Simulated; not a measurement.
# MoRh3, PBE: a self-consistent calculation at fixed positions

Program: an electronic-structure code (development build), plane waves with its own PAW datasets. The cell is a known structure type with other elements put in, then strained and with its atoms displaced. It was generated, and needn't be a real material.

## Input

Lengths are in Å, energies in eV and positions fractional. Keys for the starting density, mixing and convergence are left out.

```yaml
crystal:
  lattice:
    - [3.834975, -0.025292, -0.034251]
    - [-0.025292, 3.881679, -0.00269]
    - [-0.034251, -0.00269, 3.813318]
  atoms:
    - { symbol: Mo, position: [0.021571, 0.997405, 0.057076] }
    - { symbol: Rh, position: [0.040803, 0.460725, 0.511258] }
    - { symbol: Rh, position: [0.452464, 0.051141, 0.464083] }
    - { symbol: Rh, position: [0.550527, 0.433737, 0.001398] }
kpoints:
  mp_grid: { grid: [5, 5, 5], shift: [0.0, 0.5, 0.5] }
magnetization:
  spin_polarized: false
scf:
  occupations: { method: fermi_dirac }
  lower_state_search: "off"
hamiltonian:
  pseudopotentials: { kind: paw }
  xc: pbe
basis:
  ecutwfc: 420
```

## Result

- Free energy: -24163.1676 eV per cell, -6040.7919 eV per atom (its zero depends on the PAW datasets)
- Energy extrapolated to zero smearing: -24163.1150 eV per cell
- Valence electrons: 65
- k-points at the start of the run: 63
- Spin: not polarised

Electrons near each atom are the smooth valence density's integral over a sphere (radii in Å: Mo 1.40, Rh 1.40). The spheres may overlap, only waves up to 11 Å⁻¹ are summed, and the values aren't ionic charges.

| Atom | Electrons |
|---|---|
| Mo 1 | 13.03 |
| Rh 2 | 16.73 |
| Rh 3 | 16.99 |
| Rh 4 | 16.69 |

Long-wave Fourier components of the smooth valence density, as its integral over the cell times exp(-iG·r), in electrons:

| h k l | d, Å | Re | Im |
|---|---|---|---|
| 0 1 0 | 3.881 | -2.35 | -12.2 |
| 1 0 0 | 3.834 | -2.46 | -4.27 |
| 0 0 1 | 3.813 | -3.40 | -5.41 |
| 1 -1 0 | 2.746 | -2.48 | -8.64 |
| 1 0 -1 | 2.728 | -2.50 | 7.08 |
| 0 1 -1 | 2.722 | -1.56 | 6.63 |
| 0 1 1 | 2.718 | -2.59 | -3.63 |
| 1 1 0 | 2.710 | -2.98 | 0.38 |
| 1 0 1 | 2.680 | -4.00 | 7.82 |
| 1 -1 -1 | 2.241 | 25.3 | -4.38 |
| 1 1 -1 | 2.223 | 28.0 | 0.64 |
| 1 -1 1 | 2.216 | 21.6 | -6.11 |
| 1 1 1 | 2.195 | 27.0 | -0.72 |
| 0 2 0 | 1.941 | 18.9 | 4.01 |

This state isn't known to be the ground state.
